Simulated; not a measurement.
# ThZn2, PBE: a self-consistent calculation at fixed positions

Program: an electronic-structure code (development build), plane waves with its own PAW datasets. The cell is strained, with displaced atoms. It was generated, and needn't be a real material.

## Input

Lengths are in Å, energies in eV and positions fractional. Keys for the starting density, mixing and convergence are left out.

```yaml
crystal:
  lattice:
    - [4.327223, -0.068523, -0.033179]
    - [-2.222954, 3.758247, 0.011867]
    - [-0.032942, -0.005414, 4.314715]
  atoms:
    - { symbol: Th, position: [0.019854, 0.006558, 0.006043] }
    - { symbol: Zn, position: [0.32484, 0.648299, 0.532129] }
    - { symbol: Zn, position: [0.681495, 0.338839, 0.492018] }
kpoints:
  mp_grid: { grid: [5, 5, 4], shift: [0.0, 0.0, 0.0] }
magnetization:
  spin_polarized: false
scf:
  occupations: { method: fermi_dirac }
  lower_state_search: "off"
hamiltonian:
  pseudopotentials: { kind: paw }
  xc: pbe
basis:
  ecutwfc: 420
```

## Result

- Free energy: -19872.3131 eV per cell, -6624.1044 eV per atom (its zero depends on the PAW datasets)
- Energy extrapolated to zero smearing: -19872.2366 eV per cell
- Valence electrons: 36
- k-points at the start of the run: 51
- Spin: not polarised

Electrons near each atom are the smooth valence density's integral over a sphere (radii in Å: Th 1.40, Zn 1.40). The spheres may overlap, only waves up to 11 Å⁻¹ are summed, and the values aren't ionic charges.

| Atom | Electrons |
|---|---|
| Th 1 | 8.41 |
| Zn 2 | 11.43 |
| Zn 3 | 11.43 |

Long-wave Fourier components of the smooth valence density, as the integral over the cell of the density times exp(-iG·r), in electrons:

| h k l | d, Å | Re | Im |
|---|---|---|---|
| 0 0 1 | 4.314 | -13.1 | 1.25 |
| 1 -1 0 | 3.793 | -3.86 | 0.10 |
| 0 1 0 | 3.723 | -5.16 | -0.66 |
| 1 0 0 | 3.689 | -2.80 | -0.52 |
| 1 -1 -1 | 2.866 | 13.3 | 0.00 |
| 1 -1 1 | 2.832 | 9.44 | -1.24 |
| 1 0 -1 | 2.824 | 8.39 | 0.01 |
| 0 1 -1 | 2.822 | 13.9 | 1.25 |
| 0 1 1 | 2.814 | 10.6 | -0.51 |
| 1 0 1 | 2.784 | 11.8 | -1.34 |
| 1 -2 0 | 2.183 | 15.0 | -1.42 |
| 2 -1 0 | 2.163 | 14.8 | -1.39 |
| 0 0 2 | 2.157 | 14.4 | -2.08 |
| 1 1 0 | 2.124 | 14.5 | 0.03 |

This state isn't known to be the ground state.
